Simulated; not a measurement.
# Ag2Ir2, PBEsol: a self-consistent calculation at fixed positions

Program: an electronic-structure code (development build), plane waves with its own PAW datasets. The cell is a known structure type with other elements put in, at an estimated volume. It was generated, and needn't be a real material.

## Input

Lengths are in Å, energies in eV and positions fractional. Keys for the starting density, mixing and convergence are left out.

```yaml
crystal:
  lattice:
    - [2.81977625, 5.6395525, 2.81977625]
    - [2.81977625, 0.0, 2.81977625]
    - [-2.81977625, 0.0, 2.81977625]
  atoms:
    - { symbol: Ag, position: [0.0, 0.0, 0.0] }
    - { symbol: Ag, position: [0.5, 0.0, 0.5] }
    - { symbol: Ir, position: [0.25, 0.25, 0.0], spin: 1, spin_axis: [0.40825, 0.8165, 0.40825] }
    - { symbol: Ir, position: [0.75, 0.25, 0.5], spin: 1, spin_axis: [0.40825, 0.8165, 0.40825] }
kpoints:
  mp_grid: { grid: [3, 6, 5], shift: [0.5, 0.0, 0.5] }
magnetization:
  noncollinear: true
  spin_orbit: false
scf:
  occupations: { method: fermi_dirac, width: 0.0527 }
hamiltonian:
  pseudopotentials: { kind: paw }
  xc: pbesol
basis:
  ecutwfc: 420
```

## Result

- Free energy: -38633.0210 eV per cell, -9658.2552 eV per atom (its zero depends on the PAW datasets)
- Energy extrapolated to zero smearing: -38632.9892 eV per cell
- Valence electrons: 72
- k-points at the start of the run: 24
- Spin: spinor wavefunctions
- Total spin moment of the cell: about (1.1, 2.2, 1.1) μB

Electrons near each atom are the smooth valence density's integral over a sphere (radii in Å: Ag 1.40, Ir 1.40). The spheres may overlap, only waves up to 11 Å⁻¹ are summed, and the values aren't ionic charges. The spin moments are the program's own, under a smooth weight round each atom that overlaps its neighbours', so an atom can show some of a neighbour's spin and they needn't add up to the total.

| Atom | Electrons | Spin moment (x, y, z), μB |
|---|---|---|
| Ag 1 | 18.49 | 0.10, 0.21, 0.10 |
| Ag 2 | 18.49 | 0.10, 0.21, 0.10 |
| Ir 3 | 15.93 | 0.36, 0.72, 0.36 |
| Ir 4 | 15.93 | 0.36, 0.72, 0.36 |

Long-wave Fourier components of the smooth valence density, as its integral over the cell times exp(-iG·r), in electrons:

| h k l | d, Å | Re | Im |
|---|---|---|---|
| 1 0 -1 | 3.256 | 26.5 | -21.3 |
| 2 1 0 | 3.256 | 26.5 | 21.3 |
| 0 1 0 | 3.256 | 26.5 | -21.3 |
| 1 0 1 | 3.256 | 26.5 | -21.3 |
| 1 1 1 | 2.820 | 5.28 | 0.00 |
| 1 1 -1 | 2.820 | 5.28 | 0.00 |
| 2 0 0 | 2.820 | 5.28 | 0.00 |
| 3 1 1 | 1.994 | 28.0 | 0.00 |
| 3 1 -1 | 1.994 | 28.0 | 0.00 |
| 0 0 2 | 1.994 | 28.0 | 0.00 |
| 1 -1 -1 | 1.994 | 28.0 | 0.00 |
| 2 2 0 | 1.994 | 28.0 | 0.00 |
| 1 -1 1 | 1.994 | 28.0 | 0.00 |
| 0 1 2 | 1.700 | 12.8 | -8.13 |

This state isn't known to be the ground state.
